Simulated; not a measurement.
# Br2Se4, r2SCAN: a self-consistent calculation at fixed positions

Program: an electronic-structure code (development build), plane waves with its own PAW datasets. The cell is a known structure type with other elements put in, at an estimated volume. It was generated, and needn't be a real material.

## Input

Lengths are in Å, energies in eV and positions fractional. Keys for the starting density, mixing and convergence are left out.

```yaml
crystal:
  lattice:
    - [1.780961, 3.084712, 0.0]
    - [-1.780961, 3.084712, 0.0]
    - [0.0, 0.0, 14.041987]
  atoms:
    - { symbol: Br, position: [0.33333, 0.33334, 0.25] }
    - { symbol: Br, position: [0.66666, 0.66667, 0.75] }
    - { symbol: Se, position: [0.33333, 0.33334, 0.621] }
    - { symbol: Se, position: [0.66666, 0.66667, 0.121] }
    - { symbol: Se, position: [0.33333, 0.33334, 0.879] }
    - { symbol: Se, position: [0.66667, 0.66667, 0.379] }
kpoints:
  mp_grid: { grid: [6, 6, 2], shift: [0.0, 0.0, 0.5] }
magnetization:
  spin_polarized: false
scf:
  occupations: { method: fermi_dirac }
  lower_state_search: "off"
hamiltonian:
  pseudopotentials: { kind: paw }
  xc: r2scan
basis:
  ecutwfc: 500
```

## Result

- Free energy: -27491.5478 eV per cell, -4581.9246 eV per atom (its zero depends on the PAW datasets)
- Energy extrapolated to zero smearing: -27491.4475 eV per cell
- Valence electrons: 78
- k-points at the start of the run: 7
- Spin: not polarised

Electrons near each atom are the smooth valence density's integral over a sphere (radii in Å: Br 1.40, Se 1.40). The spheres may overlap, only waves up to 11 Å⁻¹ are summed, and the values aren't ionic charges.

| Atom | Electrons |
|---|---|
| Br 1 | 5.98 |
| Br 2 | 5.98 |
| Se 3 | 14.71 |
| Se 4 | 14.71 |
| Se 5 | 14.71 |
| Se 6 | 14.71 |

Long-wave Fourier components of the smooth valence density, as its integral over the cell times exp(-iG·r), in electrons:

| h k l | d, Å | Re | Im |
|---|---|---|---|
| 0 0 2 | 7.021 | -8.62 | 0.00 |
| 0 0 4 | 3.510 | -40.1 | 0.00 |
| 0 1 0 | 3.085 | -24.8 | 0.00 |
| 1 1 0 | 3.085 | -24.8 | 0.00 |
| 1 0 0 | 3.085 | -24.8 | 0.00 |
| 0 1 1 | 3.013 | 21.1 | 0.00 |
| 0 1 -1 | 3.013 | -21.1 | 0.00 |
| 1 1 1 | 3.013 | -21.1 | 0.00 |
| 1 1 -1 | 3.013 | 21.1 | 0.00 |
| 1 0 1 | 3.013 | 21.1 | 0.00 |
| 1 0 -1 | 3.013 | -21.1 | 0.00 |
| 0 1 2 | 2.824 | 1.45 | 0.00 |
| 0 1 -2 | 2.824 | 1.45 | 0.00 |
| 1 1 2 | 2.824 | 1.45 | 0.00 |

This state isn't known to be the ground state.
